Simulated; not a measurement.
# S4Bi4Br4, r2SCAN: a self-consistent calculation at fixed positions

Program: an electronic-structure code (development build), plane waves with its own PAW datasets. The cell is a known structure type with other elements put in, at an estimated volume. It was generated, and needn't be a real material.

## Input

Lengths are in Å, energies in eV and positions fractional. Keys for the starting density, mixing and convergence are left out.

```yaml
crystal:
  lattice:
    - [7.884368, 0.0, 0.0]
    - [0.0, 4.064354, 0.0]
    - [0.0, 0.0, 10.16419]
  atoms:
    - { symbol: S, position: [0.8214, 0.25, 0.9514] }
    - { symbol: S, position: [0.6786, 0.75, 0.4514] }
    - { symbol: S, position: [0.3214, 0.25, 0.5486] }
    - { symbol: S, position: [0.1786, 0.75, 0.0486] }
    - { symbol: Bi, position: [0.13966, 0.25, 0.8677] }
    - { symbol: Bi, position: [0.36034, 0.75, 0.3677] }
    - { symbol: Bi, position: [0.63966, 0.25, 0.6323] }
    - { symbol: Bi, position: [0.86034, 0.75, 0.1323] }
    - { symbol: Br, position: [0.5194, 0.25, 0.1927] }
    - { symbol: Br, position: [0.9806, 0.75, 0.6927] }
    - { symbol: Br, position: [0.0194, 0.25, 0.3073] }
    - { symbol: Br, position: [0.4806, 0.75, 0.8073] }
kpoints:
  mp_grid: { grid: [3, 5, 2], shift: [0.5, 0.0, 0.0] }
magnetization:
  spin_polarized: false
scf:
  occupations: { method: cold, width: 0.1255 }
  lower_state_search: "off"
hamiltonian:
  pseudopotentials: { kind: paw }
  xc: r2scan
basis:
  ecutwfc: 500
```

## Result

- Free energy: -64446.3300 eV per cell, -5370.5275 eV per atom (its zero depends on the PAW datasets)
- Energy extrapolated to zero smearing: -64446.3300 eV per cell
- Valence electrons: 112
- k-points at the start of the run: 12
- Spin: not polarised

Electrons near each atom are the smooth valence density's integral over a sphere (radii in Å: S 1.32, Bi 1.40, Br 1.40). The spheres may overlap, only waves up to 11 Å⁻¹ are summed, and the values aren't ionic charges.

| Atom | Electrons |
|---|---|
| S 1 | 5.27 |
| S 2 | 5.27 |
| S 3 | 5.27 |
| S 4 | 5.27 |
| Bi 5 | 12.60 |
| Bi 6 | 12.60 |
| Bi 7 | 12.60 |
| Bi 8 | 12.60 |
| Br 9 | 6.09 |
| Br 10 | 6.09 |
| Br 11 | 6.09 |
| Br 12 | 6.09 |

Long-wave Fourier components of the smooth valence density, as its integral over the cell times exp(-iG·r), in electrons:

| h k l | d, Å | Re | Im |
|---|---|---|---|
| 1 0 1 | 6.230 | 21.6 | 0.00 |
| 1 0 -1 | 6.230 | 21.6 | 0.00 |
| 0 0 2 | 5.082 | -4.84 | 0.00 |
| 1 0 2 | 4.272 | 24.8 | 0.00 |
| 1 0 -2 | 4.272 | -24.8 | 0.00 |
| 2 0 0 | 3.942 | -0.15 | 0.00 |
| 0 1 1 | 3.774 | 17.4 | 0.00 |
| 0 1 -1 | 3.774 | -17.4 | 0.00 |
| 2 0 1 | 3.675 | 20.5 | 0.00 |
| 2 0 -1 | 3.675 | -20.5 | 0.00 |
| 1 1 1 | 3.404 | -6.72 | 0.00 |
| 1 1 -1 | 3.404 | -6.72 | 0.00 |
| 1 -1 1 | 3.404 | 6.72 | 0.00 |
| 1 -1 -1 | 3.404 | 6.72 | 0.00 |

This state isn't known to be the ground state.
